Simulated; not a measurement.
# S8Ta2B2, r2SCAN: a self-consistent calculation at fixed positions

Program: an electronic-structure code (development build), plane waves with its own PAW datasets. The cell is a known structure type with other elements put in, at an estimated volume, with no exact symmetry. It was generated, and needn't be a real material.

## Input

Lengths are in Å, energies in eV and positions fractional. Keys for the starting density, mixing and convergence are left out.

```yaml
crystal:
  lattice:
    - [-3.84664606, 3.85217282, 3.34548371]
    - [3.91704827, -3.88809426, 3.46589827]
    - [3.89133211, 3.93278032, -3.38616467]
  atoms:
    - { symbol: S, position: [0.491117, 0.323983, 0.175069] }
    - { symbol: S, position: [0.074695, 0.399966, 0.326731] }
    - { symbol: S, position: [0.139802, 0.309554, 0.8189] }
    - { symbol: S, position: [0.077936, 0.740354, 0.672279] }
    - { symbol: S, position: [0.251618, 0.925838, 0.329619] }
    - { symbol: S, position: [0.676303, 0.510928, 0.834121] }
    - { symbol: S, position: [0.604232, 0.924737, 0.669151] }
    - { symbol: S, position: [0.676877, 0.844438, 0.16531] }
    - { symbol: Ta, position: [0.006675, 0.002324, 0.000703] }
    - { symbol: Ta, position: [0.742782, 0.244791, 0.503025] }
    - { symbol: B, position: [0.496379, 0.49798, 0.995932] }
    - { symbol: B, position: [0.252271, 0.753941, 0.502828] }
kpoints:
  mp_grid: { grid: [4, 4, 3], shift: [0.0, 0.5, 0.0] }
magnetization:
  spin_polarized: false
scf:
  occupations: { method: fermi_dirac, width: 0.0307 }
  lower_state_search: "off"
hamiltonian:
  pseudopotentials: { kind: paw }
  xc: r2scan
basis:
  ecutwfc: 500
```

## Result

- Free energy: -27454.8474 eV per cell, -2287.9040 eV per atom (its zero depends on the PAW datasets)
- Energy extrapolated to zero smearing: -27454.8474 eV per cell
- Valence electrons: 80
- k-points at the start of the run: 24
- Spin: not polarised

Electrons near each atom are the smooth valence density's integral over a sphere (radii in Å: S 1.32, Ta 1.40, B 1.15). The spheres may overlap, only waves up to 11 Å⁻¹ are summed, and the values aren't ionic charges.

| Atom | Electrons |
|---|---|
| S 1 | 5.62 |
| S 2 | 5.57 |
| S 3 | 5.63 |
| S 4 | 5.67 |
| S 5 | 5.65 |
| S 6 | 5.69 |
| S 7 | 5.64 |
| S 8 | 5.62 |
| Ta 9 | 11.00 |
| Ta 10 | 10.95 |
| B 11 | 3.81 |
| B 12 | 3.81 |

Long-wave Fourier components of the smooth valence density, as its integral over the cell times exp(-iG·r), in electrons:

| h k l | d, Å | Re | Im |
|---|---|---|---|
| 0 0 1 | 5.545 | -0.06 | 0.30 |
| 1 -1 0 | 5.481 | 0.54 | -0.08 |
| 0 1 0 | 5.185 | 6.52 | -6.08 |
| 0 1 -1 | 5.153 | 5.62 | 5.95 |
| 1 0 0 | 5.098 | 5.87 | 5.57 |
| 1 0 -1 | 5.080 | 6.73 | -6.12 |
| 1 -1 -1 | 3.903 | 26.9 | 0.03 |
| 1 -1 1 | 3.892 | 26.1 | -0.53 |
| 1 1 -1 | 3.405 | -0.34 | -1.39 |
| 0 1 1 | 3.134 | 0.31 | 0.68 |
| 1 -2 0 | 3.123 | 0.22 | -0.21 |
| 1 -2 1 | 3.113 | 0.32 | 0.38 |
| 0 1 -2 | 3.113 | 1.05 | -0.05 |
| 1 0 1 | 3.112 | 0.47 | -0.27 |

This state isn't known to be the ground state.
